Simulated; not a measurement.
# VMn6As6, a composed functional: a self-consistent calculation at fixed positions

Program: an electronic-structure code (development build), plane waves with its own PAW datasets. The cell is a known structure type with other elements put in, then strained and with its atoms displaced. It was generated, and needn't be a real material.

## Input

Lengths are in Å, energies in eV and positions fractional. Keys for the starting density, mixing and convergence are left out.

```yaml
crystal:
  lattice:
    - [5.258069, -0.01136, -0.015297]
    - [-2.638872, 4.551179, 0.007267]
    - [-0.023881, -0.000689, 8.204588]
  atoms:
    - { symbol: V, position: [0.984833, 0.028852, 0.990036] }
    - { symbol: Mn, position: [0.456859, 0.020866, 0.257538] }
    - { symbol: Mn, position: [0.470099, 0.485227, 0.228137] }
    - { symbol: Mn, position: [0.972347, 0.492359, 0.255817] }
    - { symbol: Mn, position: [0.014831, 0.494714, 0.741967] }
    - { symbol: Mn, position: [0.522421, 0.482424, 0.747448] }
    - { symbol: Mn, position: [0.453391, 0.954998, 0.742193] }
    - { symbol: As, position: [0.332792, 0.65239, 0.516374] }
    - { symbol: As, position: [0.659284, 0.341096, 0.524768] }
    - { symbol: As, position: [0.357229, 0.642274, 0.972095] }
    - { symbol: As, position: [0.688311, 0.358292, 0.000511] }
    - { symbol: As, position: [0.007553, 0.993649, 0.341928] }
    - { symbol: As, position: [0.97181, 0.983911, 0.662308] }
kpoints:
  mp_grid: { grid: [4, 4, 3], shift: [0.0, 0.0, 0.0] }
magnetization:
  spin_polarized: false
scf:
  occupations: { method: fermi_dirac }
  lower_state_search: "off"
hamiltonian:
  pseudopotentials: { kind: paw }
  xc: { exchange: { rpbe: 0.35, pbe: 0.65 }, correlation: lda }
basis:
  ecutwfc: 420
```

## Result

- Free energy: -55865.2806 eV per cell, -4297.3293 eV per atom (its zero depends on the PAW datasets)
- Energy extrapolated to zero smearing: -55864.9118 eV per cell
- Valence electrons: 193
- k-points at the start of the run: 26
- Spin: not polarised

Electrons near each atom are the smooth valence density's integral over a sphere (radii in Å: V 1.40, Mn 1.40, As 1.40). The spheres may overlap, only waves up to 11 Å⁻¹ are summed, and the values aren't ionic charges.

| Atom | Electrons |
|---|---|
| V 1 | 11.80 |
| Mn 2 | 14.63 |
| Mn 3 | 14.68 |
| Mn 4 | 14.60 |
| Mn 5 | 14.99 |
| Mn 6 | 15.11 |
| Mn 7 | 14.94 |
| As 8 | 14.33 |
| As 9 | 14.38 |
| As 10 | 14.40 |
| As 11 | 14.31 |
| As 12 | 14.13 |
| As 13 | 14.15 |

Long-wave Fourier components of the smooth valence density, as its integral over the cell times exp(-iG·r), in electrons:

| h k l | d, Å | Re | Im |
|---|---|---|---|
| 0 0 1 | 8.204 | -3.83 | 7.14 |
| 1 -1 0 | 4.560 | -8.88 | -3.13 |
| 0 1 0 | 4.545 | -20.2 | -2.14 |
| 1 0 0 | 4.543 | -14.5 | -2.60 |
| 0 0 2 | 4.102 | -26.9 | -4.67 |
| 1 -1 -1 | 3.994 | 9.02 | 6.31 |
| 1 0 -1 | 3.983 | -1.98 | 4.58 |
| 1 -1 1 | 3.977 | -4.57 | 2.08 |
| 0 1 -1 | 3.976 | 0.54 | -0.05 |
| 0 1 1 | 3.976 | -12.5 | -5.47 |
| 1 0 1 | 3.966 | -5.16 | 0.07 |
| 1 -1 -2 | 3.057 | 7.26 | 9.01 |
| 1 0 -2 | 3.052 | -5.26 | 2.21 |
| 0 1 -2 | 3.046 | 0.22 | -6.83 |

This state isn't known to be the ground state.
